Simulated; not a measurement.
# Pd2F4, PBE: a self-consistent calculation at fixed positions

Program: an electronic-structure code (development build), plane waves with its own PAW datasets. The cell is a crystal's, with a point defect. It was generated, and needn't be a real material.

## Input

Lengths are in Å, energies in eV and positions fractional. Keys for the starting density, mixing and convergence are left out.

```yaml
crystal:
  lattice:
    - [4.879792, 0.011581, 0.003201]
    - [0.011581, 4.899554, -0.002089]
    - [0.002189, -0.001429, 3.338075]
  atoms:
    - { symbol: Pd, position: [0.000593, 0.981617, 0.954995] }
    - { symbol: F, position: [0.520527, 0.493935, 0.45966] }
    - { symbol: Pd, position: [0.325945, 0.311378, 0.011368] }
    - { symbol: F, position: [0.193017, 0.811197, 0.533655] }
    - { symbol: F, position: [0.690063, 0.685066, 0.992807] }
    - { symbol: F, position: [0.808429, 0.183737, 0.498655] }
kpoints:
  mp_grid: { grid: [4, 4, 5], shift: [0.0, 0.0, 0.5] }
magnetization:
  spin_polarized: false
scf:
  occupations: { method: fermi_dirac }
  lower_state_search: "off"
hamiltonian:
  pseudopotentials: { kind: paw }
  xc: pbe
basis:
  ecutwfc: 420
```

## Result

- Free energy: -17170.3310 eV per cell, -2861.7218 eV per atom (its zero depends on the PAW datasets)
- Energy extrapolated to zero smearing: -17170.2426 eV per cell
- Valence electrons: 64
- k-points at the start of the run: 42
- Spin: not polarised

Electrons near each atom are the smooth valence density's integral over a sphere (radii in Å: Pd 1.40, F 0.96). The spheres may overlap, only waves up to 11 Å⁻¹ are summed, and the values aren't ionic charges.

| Atom | Electrons |
|---|---|
| Pd 1 | 17.47 |
| F 2 | 6.61 |
| Pd 3 | 17.17 |
| F 4 | 6.67 |
| F 5 | 6.59 |
| F 6 | 6.62 |

Long-wave Fourier components of the smooth valence density, as the integral over the cell of the density times exp(-iG·r), in electrons:

| h k l | d, Å | Re | Im |
|---|---|---|---|
| 0 1 0 | 4.899 | 5.20 | -6.39 |
| 1 0 0 | 4.880 | 3.83 | -6.52 |
| 1 1 0 | 3.466 | 17.3 | 6.42 |
| 1 -1 0 | 3.449 | 28.3 | -3.61 |
| 0 0 1 | 3.338 | 13.3 | 2.58 |
| 0 1 -1 | 2.760 | 7.55 | -8.76 |
| 0 1 1 | 2.758 | 2.83 | 0.91 |
| 1 0 1 | 2.757 | 5.15 | -0.76 |
| 1 0 -1 | 2.753 | 4.50 | -10.5 |
| 0 2 0 | 2.450 | -2.78 | 5.49 |
| 2 0 0 | 2.440 | -2.05 | 3.30 |
| 1 1 1 | 2.405 | -14.1 | 7.79 |
| 1 1 -1 | 2.404 | -14.7 | 2.36 |
| 1 -1 1 | 2.401 | 26.0 | -1.27 |

This state isn't known to be the ground state.
